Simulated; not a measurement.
# Cs2Gd2Cd2Te6, r2SCAN +U: a self-consistent calculation at fixed positions

Program: an electronic-structure code (development build), plane waves with its own PAW datasets. The cell is strained, with displaced atoms. It was generated, and needn't be a real material.

## Input

Lengths are in Å, energies in eV and positions fractional. Keys for the starting density, mixing and convergence are left out.

```yaml
crystal:
  lattice:
    - [4.387139, 0.071923, -0.018122]
    - [2.059811, -8.01707, -0.042626]
    - [0.047464, -0.047271, -11.425263]
  atoms:
    - { symbol: Cs, position: [0.798681, 0.496069, 0.774947] }
    - { symbol: Cs, position: [0.294423, 0.489521, 0.27221] }
    - { symbol: Gd, position: [0.006331, 0.992279, 0.494443] }
    - { symbol: Gd, position: [0.948698, 0.006025, 0.986571] }
    - { symbol: Cd, position: [0.422825, 0.064777, 0.750133] }
    - { symbol: Cd, position: [0.562313, 0.908014, 0.240646] }
    - { symbol: Te, position: [0.402615, 0.247671, 0.573317] }
    - { symbol: Te, position: [0.678333, 0.768465, 0.056049] }
    - { symbol: Te, position: [0.624715, 0.740229, 0.462913] }
    - { symbol: Te, position: [0.355804, 0.237212, 0.961513] }
    - { symbol: Te, position: [0.103665, 0.883224, 0.751402] }
    - { symbol: Te, position: [0.98717, 0.09391, 0.257766] }
kpoints:
  mp_grid: { grid: [4, 3, 2], shift: [0.0, 0.0, 0.5] }
magnetization:
  spin_polarized: false
scf:
  occupations: { method: fermi_dirac }
hamiltonian:
  pseudopotentials: { kind: paw }
  xc: r2scan
  hubbard:
    projectors: all-electron-ortho-atomic
    sites: [{ species: Cd, l: d, u_eff: 5.25 }]
basis:
  ecutwfc: 500
```

## Result

- Free energy: -88564.0391 eV per cell, -7380.3366 eV per atom (its zero depends on the PAW datasets)
- Energy extrapolated to zero smearing: -88563.8825 eV per cell
- Valence electrons: 190
- k-points at the start of the run: 12
- Spin: not polarised

Electrons near each atom are the smooth valence density's integral over a sphere (radii in Å: Cs 1.40, Gd 1.40, Cd 1.40, Te 1.40). The spheres may overlap, only waves up to 11 Å⁻¹ are summed, and the values aren't ionic charges.

| Atom | Electrons |
|---|---|
| Cs 1 | 6.70 |
| Cs 2 | 6.70 |
| Gd 3 | 15.86 |
| Gd 4 | 16.01 |
| Cd 5 | 19.22 |
| Cd 6 | 19.07 |
| Te 7 | 14.29 |
| Te 8 | 14.43 |
| Te 9 | 14.24 |
| Te 10 | 14.30 |
| Te 11 | 14.51 |
| Te 12 | 14.37 |

Eigenvalues of the Hubbard occupation matrices (for one spin):

- Cd 5 4d: 0.99 0.99 1.00 1.00 1.00
- Cd 6 4d: 0.99 1.00 1.00 1.00 1.00

Long-wave Fourier components of the smooth valence density, as the integral over the cell of the density times exp(-iG·r), in electrons:

| h k l | d, Å | Re | Im |
|---|---|---|---|
| 0 0 1 | 11.425 | 1.24 | 2.55 |
| 0 1 0 | 8.050 | 75.9 | 3.90 |
| 0 1 1 | 6.607 | 21.0 | -0.84 |
| 0 1 -1 | 6.554 | -13.8 | -2.85 |
| 0 0 2 | 5.712 | -1.60 | -0.40 |
| 0 1 2 | 4.677 | -9.53 | -2.48 |
| 0 1 -2 | 4.640 | -9.65 | 0.00 |
| 1 0 0 | 4.267 | -12.7 | -1.09 |
| 1 1 0 | 4.196 | -20.1 | -1.74 |
| 0 2 0 | 4.025 | 11.5 | 3.94 |
| 1 0 1 | 4.005 | 26.1 | 4.27 |
| 1 0 -1 | 3.989 | -19.6 | 5.87 |
| 1 1 1 | 3.952 | -17.1 | 4.75 |
| 1 1 -1 | 3.926 | 0.55 | 5.16 |

This state isn't known to be the ground state. Spin polarisation was switched off, and a magnetic state may lie much lower.
